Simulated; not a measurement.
# S2CrCu, r2SCANh: a self-consistent calculation at fixed positions

Program: an electronic-structure code (development build), plane waves with its own PAW datasets. The cell is a crystal's, with a point defect. It was generated, and needn't be a real material.

## Input

Lengths are in Å, energies in eV and positions fractional. Keys for the starting density, mixing and convergence are left out.

```yaml
crystal:
  lattice:
    - [1.733499, 3.029863, -0.009103]
    - [-1.754689, 3.042097, -0.033075]
    - [0.049898, -2.067499, 6.315997]
  atoms:
    - { symbol: S, position: [0.151214, 0.174481, 0.45534] }
    - { symbol: Cr, position: [0.000523, 0.002222, 0.010244] }
    - { symbol: Cu, position: [0.283114, 0.252151, 0.797731] }
    - { symbol: S, position: [0.739251, 0.742604, 0.229069] }
kpoints:
  mp_grid: { grid: [4, 4, 2], shift: [0, 0, 0] }
magnetization:
  spin_polarized: false
scf:
  occupations: { method: fermi_dirac }
hamiltonian:
  pseudopotentials: { kind: paw }
  xc: r2scanh
basis:
  ecutwfc: 500
```

## Result

The hybrid ran on the mesh above. Its free energy and density were then corrected to a 6×6×3 mesh, by adding the change that an r2SCAN run showed between the two meshes.

- Free energy: -11818.9304 eV per cell, -2954.7326 eV per atom (its zero depends on the PAW datasets)
- Valence electrons: 45
- k-points at the start of the run: 20
- Spin: not polarised

Electrons near each atom are the smooth valence density's integral over a sphere (radii in Å: S 1.32, Cr 1.40, Cu 1.40). The spheres may overlap, only waves up to 11 Å⁻¹ are summed, and the values aren't ionic charges.

| Atom | Electrons |
|---|---|
| S 1 | 5.32 |
| Cr 2 | 13.34 |
| Cu 3 | 18.73 |
| S 4 | 5.37 |

Long-wave Fourier components of the smooth valence density, as the integral over the cell of the density times exp(-iG·r), in electrons:

| h k l | d, Å | Re | Im |
|---|---|---|---|
| 0 0 1 | 6.301 | 13.7 | 9.90 |
| 0 0 2 | 3.151 | -2.86 | 7.86 |
| 1 1 -1 | 3.004 | 9.80 | 14.3 |
| 0 1 0 | 2.986 | 10.1 | -14.4 |
| 1 0 0 | 2.980 | 7.49 | -13.8 |
| 0 1 -1 | 2.904 | -7.52 | -1.02 |
| 1 1 0 | 2.879 | -8.29 | 0.63 |
| 1 0 -1 | 2.869 | -8.32 | 1.63 |
| 1 1 -2 | 2.570 | 21.0 | 4.70 |
| 1 0 1 | 2.548 | 20.3 | -5.63 |
| 0 1 1 | 2.531 | 21.4 | -3.18 |
| 0 1 -2 | 2.388 | 0.16 | 8.61 |
| 1 0 -2 | 2.352 | 2.58 | 9.89 |
| 1 1 1 | 2.351 | 1.24 | -8.91 |

This state isn't known to be the ground state. Spin polarisation was switched off, and a magnetic state may lie much lower.
